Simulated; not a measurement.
# H4K2N2, r2SCAN: a self-consistent calculation at fixed positions

Program: an electronic-structure code (development build), plane waves with its own PAW datasets. The cell is strained, with displaced atoms. It was generated, and needn't be a real material.

## Input

Lengths are in Å, energies in eV and positions fractional. Keys for the starting density, mixing and convergence are left out.

```yaml
crystal:
  lattice:
    - [4.597096, 0.007239, -0.004435]
    - [0.006162, 3.872577, 0.023208]
    - [-0.636379, 0.035812, 6.174138]
  atoms:
    - { symbol: H, position: [0.293055, 0.042135, 0.88289] }
    - { symbol: H, position: [0.710326, 0.532401, 0.130348] }
    - { symbol: H, position: [0.706529, 0.959468, 0.12182] }
    - { symbol: H, position: [0.285168, 0.457465, 0.881112] }
    - { symbol: K, position: [0.22912, 0.236219, 0.29411] }
    - { symbol: K, position: [0.768349, 0.73644, 0.711308] }
    - { symbol: "N", position: [0.27922, 0.252398, 0.774127] }
    - { symbol: "N", position: [0.701134, 0.754111, 0.222569] }
kpoints:
  mp_grid: { grid: [4, 5, 3], shift: [0.0, 0.0, 0.0] }
magnetization:
  spin_polarized: false
scf:
  occupations: { method: fermi_dirac }
  lower_state_search: "off"
hamiltonian:
  pseudopotentials: { kind: paw }
  xc: r2scan
basis:
  ecutwfc: 500
```

## Result

- Free energy: -3921.5746 eV per cell, -490.1968 eV per atom (its zero depends on the PAW datasets)
- Energy extrapolated to zero smearing: -3921.5746 eV per cell
- Valence electrons: 32
- k-points at the start of the run: 31
- Spin: not polarised

Electrons near each atom are the smooth valence density's integral over a sphere (radii in Å: H 0.66, K 1.40, N 1.02). The spheres may overlap, only waves up to 11 Å⁻¹ are summed, and the values aren't ionic charges.

| Atom | Electrons |
|---|---|
| H 1 | 0.93 |
| H 2 | 0.94 |
| H 3 | 1.00 |
| H 4 | 0.95 |
| K 5 | 7.83 |
| K 6 | 7.83 |
| N 7 | 5.15 |
| N 8 | 5.19 |

Long-wave Fourier components of the smooth valence density, as the integral over the cell of the density times exp(-iG·r), in electrons:

| h k l | d, Å | Re | Im |
|---|---|---|---|
| 0 0 1 | 6.173 | 0.06 | 0.03 |
| 1 0 0 | 4.572 | -1.27 | -0.13 |
| 0 1 0 | 3.872 | 0.05 | -0.03 |
| 1 0 -1 | 3.871 | 0.68 | -0.24 |
| 1 0 1 | 3.505 | -2.89 | 0.59 |
| 0 1 1 | 3.298 | -2.29 | -0.82 |
| 0 1 -1 | 3.263 | 2.29 | 1.25 |
| 0 0 2 | 3.087 | -15.9 | 0.18 |
| 1 1 0 | 2.961 | -17.4 | -1.22 |
| 1 -1 0 | 2.949 | 17.2 | -0.20 |
| 1 -1 -1 | 2.743 | -3.81 | 0.18 |
| 1 1 -1 | 2.732 | 3.73 | 0.42 |
| 1 0 -2 | 2.691 | -7.88 | -0.38 |
| 1 1 1 | 2.612 | -1.68 | -0.03 |

This state isn't known to be the ground state.
